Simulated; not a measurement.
# Cs2H4Zn, r2SCAN: a self-consistent calculation at fixed positions

Program: an electronic-structure code (development build), plane waves with its own PAW datasets. The cell is a known structure type with other elements put in, then strained and with its atoms displaced. It was generated, and needn't be a real material.

## Input

Lengths are in Å, energies in eV and positions fractional. Keys for the starting density, mixing and convergence are left out.

```yaml
crystal:
  lattice:
    - [-0.030594, 4.189534, -0.08385]
    - [4.311067, -0.030594, -0.023015]
    - [2.179522, 2.2226, -7.409572]
  atoms:
    - { symbol: Cs, position: [0.373831, 0.36239, 0.283649] }
    - { symbol: Cs, position: [0.649518, 0.611194, 0.730918] }
    - { symbol: H, position: [0.495793, 0.000699, 0.99782] }
    - { symbol: H, position: [0.97189, 0.507078, 0.002223] }
    - { symbol: Zn, position: [0.988597, 0.029128, 0.990717] }
    - { symbol: H, position: [0.122282, 0.130257, 0.725778] }
    - { symbol: H, position: [0.862122, 0.879362, 0.264182] }
kpoints:
  mp_grid: { grid: [5, 5, 3], shift: [0.0, 0.0, 0.0] }
magnetization:
  spin_polarized: false
scf:
  occupations: { method: fermi_dirac }
  lower_state_search: "off"
hamiltonian:
  pseudopotentials: { kind: paw }
  xc: r2scan
basis:
  ecutwfc: 500
```

## Result

- Free energy: -14762.0766 eV per cell, -2108.8681 eV per atom (its zero depends on the PAW datasets)
- Energy extrapolated to zero smearing: -14762.0766 eV per cell
- Valence electrons: 34
- k-points at the start of the run: 38
- Spin: not polarised

Electrons near each atom are the smooth valence density's integral over a sphere (radii in Å: Cs 1.40, H 0.66, Zn 1.40). The spheres may overlap, only waves up to 11 Å⁻¹ are summed, and the values aren't ionic charges.

| Atom | Electrons |
|---|---|
| Cs 1 | 6.71 |
| Cs 2 | 6.71 |
| H 3 | 0.62 |
| H 4 | 0.62 |
| Zn 5 | 11.02 |
| H 6 | 0.62 |
| H 7 | 0.62 |

Long-wave Fourier components of the smooth valence density, as its integral over the cell times exp(-iG·r), in electrons:

| h k l | d, Å | Re | Im |
|---|---|---|---|
| 0 0 1 | 7.351 | 10.6 | 0.74 |
| 0 1 1 | 4.149 | 5.19 | -1.37 |
| 0 1 0 | 4.124 | 4.03 | -2.33 |
| 1 0 1 | 4.069 | 4.67 | 2.18 |
| 1 0 0 | 3.985 | 4.81 | 1.33 |
| 0 0 2 | 3.676 | 1.17 | 1.71 |
| 0 1 2 | 3.255 | 13.5 | -0.62 |
| 1 0 2 | 3.247 | 13.1 | 0.59 |
| 0 1 -1 | 3.219 | 12.6 | -1.29 |
| 1 0 -1 | 3.123 | 12.8 | 0.09 |
| 1 -1 0 | 3.026 | 14.2 | 1.15 |
| 1 1 1 | 2.981 | 14.3 | -0.70 |
| 1 -1 1 | 2.819 | 5.62 | 2.41 |
| 1 1 2 | 2.798 | 4.97 | 0.01 |

This state isn't known to be the ground state.
